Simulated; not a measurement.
# F6Tl2Zr, r2SCAN: a self-consistent calculation at fixed positions

Program: an electronic-structure code (development build), plane waves with its own PAW datasets. The cell is a slab in vacuum. It was generated, and needn't be a real material.

## Input

Lengths are in Å, energies in eV and positions fractional. Keys for the starting density, mixing and convergence are left out.

```yaml
crystal:
  lattice:
    - [5.957227, 0.0, 0.0]
    - [2.976375, 5.174403, 0.0]
    - [0.0, 0.0, 20.87365666]
  atoms:
    - { symbol: F, position: [0.339347, 0.828951, 0.4591723] }
    - { symbol: F, position: [0.826414, 0.333323, 0.45999948] }
    - { symbol: F, position: [0.854724, 0.780796, 0.44568777] }
    - { symbol: F, position: [0.665173, 0.199238, 0.574484] }
    - { symbol: F, position: [0.146116, 0.210941, 0.59278817] }
    - { symbol: F, position: [0.208989, 0.653011, 0.59140549] }
    - { symbol: Tl, position: [0.64753, 0.698762, 0.56499118] }
    - { symbol: Tl, position: [0.334437, 0.316153, 0.48336309] }
    - { symbol: Zr, position: [0.966571, 0.033861, 0.40721183] }
kpoints:
  mp_grid: { grid: [4, 4, 1], shift: [0.0, 0.0, 0.0] }
magnetization:
  spin_polarized: false
scf:
  occupations: { method: gaussian, width: 0.0154 }
  lower_state_search: "off"
hamiltonian:
  pseudopotentials: { kind: paw }
  xc: r2scan
efield:
  axis: 3
  dipole_correction: true
basis:
  ecutwfc: 500
```

## Result

- Free energy: -31967.3743 eV per cell, -3551.9305 eV per atom (its zero depends on the PAW datasets)
- Energy extrapolated to zero smearing: -31967.3722 eV per cell
- Valence electrons: 80
- k-points at the start of the run: 10
- Spin: not polarised

Electrons near each atom are the smooth valence density's integral over a sphere (radii in Å: F 0.96, Tl 1.40, Zr 1.40). The spheres may overlap, only waves up to 11 Å⁻¹ are summed, and the values aren't ionic charges.

| Atom | Electrons |
|---|---|
| F 1 | 6.65 |
| F 2 | 6.72 |
| F 3 | 6.67 |
| F 4 | 6.55 |
| F 5 | 6.51 |
| F 6 | 6.50 |
| Tl 7 | 10.98 |
| Tl 8 | 11.07 |
| Zr 9 | 9.94 |

Long-wave Fourier components of the smooth valence density, as the integral over the cell of the density times exp(-iG·r), in electrons:

| h k l | d, Å | Re | Im |
|---|---|---|---|
| 0 0 1 | 20.874 | -72.2 | 2.47 |
| 0 0 2 | 10.437 | 51.5 | -3.72 |
| 0 0 3 | 6.958 | -24.9 | 2.44 |
| 0 0 4 | 5.218 | 0.05 | 2.02 |
| 0 1 0 | 5.174 | 2.37 | -2.40 |
| 1 0 0 | 5.164 | 3.29 | 0.56 |
| 1 1 0 | 5.162 | 4.05 | -1.45 |
| 0 1 1 | 5.022 | -1.33 | -3.79 |
| 0 1 -1 | 5.022 | -1.16 | 8.26 |
| 1 0 1 | 5.013 | 0.93 | -6.63 |
| 1 0 -1 | 5.013 | -4.10 | 5.35 |
| 1 1 1 | 5.011 | -1.93 | -3.27 |
| 1 1 -1 | 5.011 | -3.33 | 5.75 |
| 0 1 2 | 4.636 | -1.48 | 7.74 |

This state isn't known to be the ground state.
